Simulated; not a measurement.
# Ba2Ti2O6, r2SCAN +U: a self-consistent calculation at fixed positions

Program: an electronic-structure code (development build), plane waves with its own PAW datasets. The cell matches entry 1507756 of the Crystallography Open Database, at 1.004 times its volume per atom.

## Input

Lengths are in Å, energies in eV and positions fractional. Keys for the starting density, mixing and convergence are left out.

```yaml
crystal:
  lattice:
    - [4.00581896, 0.0, 0.0]
    - [0.0, 4.00581896, 0.0]
    - [0.0, 0.0, 8.04588853]
  atoms:
    - { symbol: Ba, position: [0.0, 0.0, 0.0] }
    - { symbol: Ba, position: [0.0, 0.0, 0.5] }
    - { symbol: Ti, position: [0.5, 0.5, 0.241] }
    - { symbol: Ti, position: [0.5, 0.5, 0.741] }
    - { symbol: O, position: [0.5, 0.5, 0.008] }
    - { symbol: O, position: [0.5, 0.5, 0.508] }
    - { symbol: O, position: [0.5, 0.0, 0.2575] }
    - { symbol: O, position: [0.5, 0.0, 0.7575] }
    - { symbol: O, position: [0.0, 0.5, 0.2575] }
    - { symbol: O, position: [0.0, 0.5, 0.7575] }
kpoints:
  mp_grid: { grid: [5, 5, 3], shift: [0.5, 0.5, 0.5] }
magnetization:
  spin_polarized: false
scf:
  occupations: { method: fermi_dirac }
hamiltonian:
  pseudopotentials: { kind: paw }
  xc: r2scan
  hubbard: { projectors: atomic, sites: [{ species: Ti, l: d, u_eff: 4.27 }] }
basis:
  ecutwfc: 500
```

## Result

- Free energy: -20358.0701 eV per cell, -2035.8070 eV per atom (its zero depends on the PAW datasets)
- Energy extrapolated to zero smearing: -20358.0701 eV per cell
- Valence electrons: 80
- k-points at the start of the run: 12
- Spin: not polarised

Electrons near each atom are the smooth valence density's integral over a sphere (radii in Å: Ba 1.40, Ti 1.40, O 0.95). The spheres may overlap, only waves up to 11 Å⁻¹ are summed, and the values aren't ionic charges.

| Atom | Electrons |
|---|---|
| Ba 1 | 7.44 |
| Ba 2 | 7.44 |
| Ti 3 | 11.61 |
| Ti 4 | 11.61 |
| O 5 | 5.76 |
| O 6 | 5.76 |
| O 7 | 5.75 |
| O 8 | 5.75 |
| O 9 | 5.75 |
| O 10 | 5.75 |

Eigenvalues of the Hubbard occupation matrices (for one spin):

- Ti 3 3d: 0.26 0.28 0.28 0.47 0.48
- Ti 4 3d: 0.26 0.28 0.28 0.47 0.48

Long-wave Fourier components of the smooth valence density, as its integral over the cell times exp(-iG·r), in electrons:

| h k l | d, Å | Re | Im |
|---|---|---|---|
| 0 0 2 | 4.023 | -16.8 | -1.06 |
| 0 1 0 | 4.006 | -16.9 | 0.00 |
| 1 0 0 | 4.006 | -16.9 | 0.00 |
| 0 1 2 | 2.839 | 10.9 | 2.47 |
| 0 1 -2 | 2.839 | 10.9 | -2.47 |
| 1 0 2 | 2.839 | 10.9 | 2.47 |
| 1 0 -2 | 2.839 | 10.9 | -2.47 |
| 1 1 0 | 2.833 | 10.8 | 0.00 |
| 1 -1 0 | 2.833 | 10.8 | 0.00 |
| 1 1 2 | 2.316 | 14.3 | -3.44 |
| 1 1 -2 | 2.316 | 14.3 | 3.44 |
| 1 -1 2 | 2.316 | 14.3 | -3.44 |
| 1 -1 -2 | 2.316 | 14.3 | 3.44 |
| 0 0 4 | 2.011 | 29.4 | -1.46 |

This state isn't known to be the ground state.
